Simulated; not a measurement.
# AlP, r2SCAN: a self-consistent calculation at fixed positions

Program: an electronic-structure code (development build), plane waves with its own PAW datasets. The cell matches entry 1011301 of the Crystallography Open Database, at 1.024 times its volume per atom.

## Input

Lengths are in Å, energies in eV and positions fractional. Keys for the starting density, mixing and convergence are left out.

```yaml
crystal:
  lattice:
    - [0.0, 2.73160015, 2.73160015]
    - [2.73160015, 0.0, 2.73160015]
    - [2.73160015, 2.73160015, 0.0]
  atoms:
    - { symbol: Al, position: [0.0, 0.0, 0.0] }
    - { symbol: P, position: [0.25, 0.25, 0.25] }
kpoints:
  mp_grid: { grid: [6, 6, 6], shift: [0.0, 0.0, 0.0] }
magnetization:
  spin_polarized: false
scf:
  occupations: { method: cold, width: 0.0144 }
  lower_state_search: "off"
hamiltonian:
  pseudopotentials: { kind: paw }
  xc: r2scan
basis:
  ecutwfc: 500
```

## Result

- Free energy: -1301.0589 eV per cell, -650.5295 eV per atom (its zero depends on the PAW datasets)
- Energy extrapolated to zero smearing: -1301.0589 eV per cell
- Valence electrons: 8
- k-points at the start of the run: 16
- Spin: not polarised

Electrons near each atom are the smooth valence density's integral over a sphere (radii in Å: Al 1.40, P 1.39). The spheres may overlap, only waves up to 11 Å⁻¹ are summed, and the values aren't ionic charges.

| Atom | Electrons |
|---|---|
| Al 1 | 2.31 |
| P 2 | 4.80 |

Long-wave Fourier components of the smooth valence density, as its integral over the cell times exp(-iG·r), in electrons:

| h k l | d, Å | Re | Im |
|---|---|---|---|
| 0 0 1 | 3.154 | 0.58 | -2.09 |
| 0 1 0 | 3.154 | 0.58 | -2.09 |
| 1 0 0 | 3.154 | 0.58 | -2.09 |
| 1 1 1 | 3.154 | 0.58 | 2.09 |
| 0 1 1 | 2.732 | -1.16 | 0.00 |
| 1 0 1 | 2.732 | -1.16 | 0.00 |
| 1 1 0 | 2.732 | -1.16 | 0.00 |
| 0 1 -1 | 1.931 | 0.06 | 0.00 |
| 1 0 -1 | 1.931 | 0.06 | 0.00 |
| 1 1 2 | 1.931 | 0.06 | 0.00 |
| 1 2 1 | 1.931 | 0.06 | 0.00 |
| 1 -1 0 | 1.931 | 0.06 | 0.00 |
| 2 1 1 | 1.931 | 0.06 | 0.00 |
| 0 1 2 | 1.647 | -0.21 | -0.18 |

This state isn't known to be the ground state.
